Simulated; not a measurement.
# Cs2S4Ag6, PBE: a self-consistent calculation at fixed positions

Program: an electronic-structure code (development build), plane waves with its own PAW datasets. The cell is strained, with displaced atoms. It was generated, and needn't be a real material.

## Input

Lengths are in Å, energies in eV and positions fractional. Keys for the starting density, mixing and convergence are left out.

```yaml
crystal:
  lattice:
    - [0.019829, 4.330613, -0.041547]
    - [8.167253, -2.128227, -0.002079]
    - [3.57103, 0.095494, -8.220066]
  atoms:
    - { symbol: Cs, position: [0.131014, 0.281655, 0.963813] }
    - { symbol: Cs, position: [0.859748, 0.714442, 0.0533] }
    - { symbol: S, position: [0.085875, 0.389563, 0.314774] }
    - { symbol: S, position: [0.795186, 0.600193, 0.682815] }
    - { symbol: Ag, position: [0.57965, 0.184065, 0.336238] }
    - { symbol: Ag, position: [0.376083, 0.809348, 0.65601] }
    - { symbol: Ag, position: [0.664872, 0.374909, 0.550101] }
    - { symbol: Ag, position: [0.316269, 0.648553, 0.413043] }
    - { symbol: Ag, position: [0.061617, 0.095371, 0.610675] }
    - { symbol: Ag, position: [0.959897, 0.890165, 0.391274] }
    - { symbol: S, position: [0.543716, 0.054991, 0.738446] }
    - { symbol: S, position: [0.429368, 0.903542, 0.259046] }
kpoints:
  mp_grid: { grid: [4, 3, 3], shift: [0.0, 0.5, 0.0] }
magnetization:
  spin_polarized: false
scf:
  occupations: { method: fermi_dirac }
  lower_state_search: "off"
hamiltonian:
  pseudopotentials: { kind: paw }
  xc: pbe
basis:
  ecutwfc: 420
```

## Result

- Free energy: -60495.5882 eV per cell, -5041.2990 eV per atom (its zero depends on the PAW datasets)
- Energy extrapolated to zero smearing: -60495.5865 eV per cell
- Valence electrons: 156
- k-points at the start of the run: 19
- Spin: not polarised

Electrons near each atom are the smooth valence density's integral over a sphere (radii in Å: Cs 1.40, S 1.32, Ag 1.40). The spheres may overlap, only waves up to 11 Å⁻¹ are summed, and the values aren't ionic charges.

| Atom | Electrons |
|---|---|
| Cs 1 | 6.69 |
| Cs 2 | 6.70 |
| S 3 | 5.31 |
| S 4 | 5.24 |
| Ag 5 | 18.05 |
| Ag 6 | 18.06 |
| Ag 7 | 18.07 |
| Ag 8 | 18.48 |
| Ag 9 | 18.15 |
| Ag 10 | 18.19 |
| S 11 | 5.46 |
| S 12 | 5.90 |

Long-wave Fourier components of the smooth valence density, as the integral over the cell of the density times exp(-iG·r), in electrons:

| h k l | d, Å | Re | Im |
|---|---|---|---|
| 0 0 1 | 8.209 | -69.6 | -4.84 |
| 0 1 0 | 7.491 | 16.7 | 4.19 |
| 0 1 1 | 7.139 | -8.27 | -0.08 |
| 0 1 -1 | 4.678 | -6.66 | -3.98 |
| 0 1 2 | 4.424 | -19.2 | -4.97 |
| 1 0 0 | 4.160 | -5.67 | -4.75 |
| 1 -1 0 | 4.159 | -10.6 | -7.43 |
| 0 0 2 | 4.104 | 6.77 | 2.70 |
| 0 2 1 | 4.081 | -0.46 | 3.17 |
| 1 0 1 | 3.922 | 11.5 | 2.69 |
| 1 -1 -1 | 3.857 | 9.46 | 2.42 |
| 0 2 0 | 3.745 | -18.6 | 1.56 |
| 1 -1 1 | 3.578 | 4.41 | 10.4 |
| 0 2 2 | 3.570 | 1.38 | 0.91 |

This state isn't known to be the ground state.
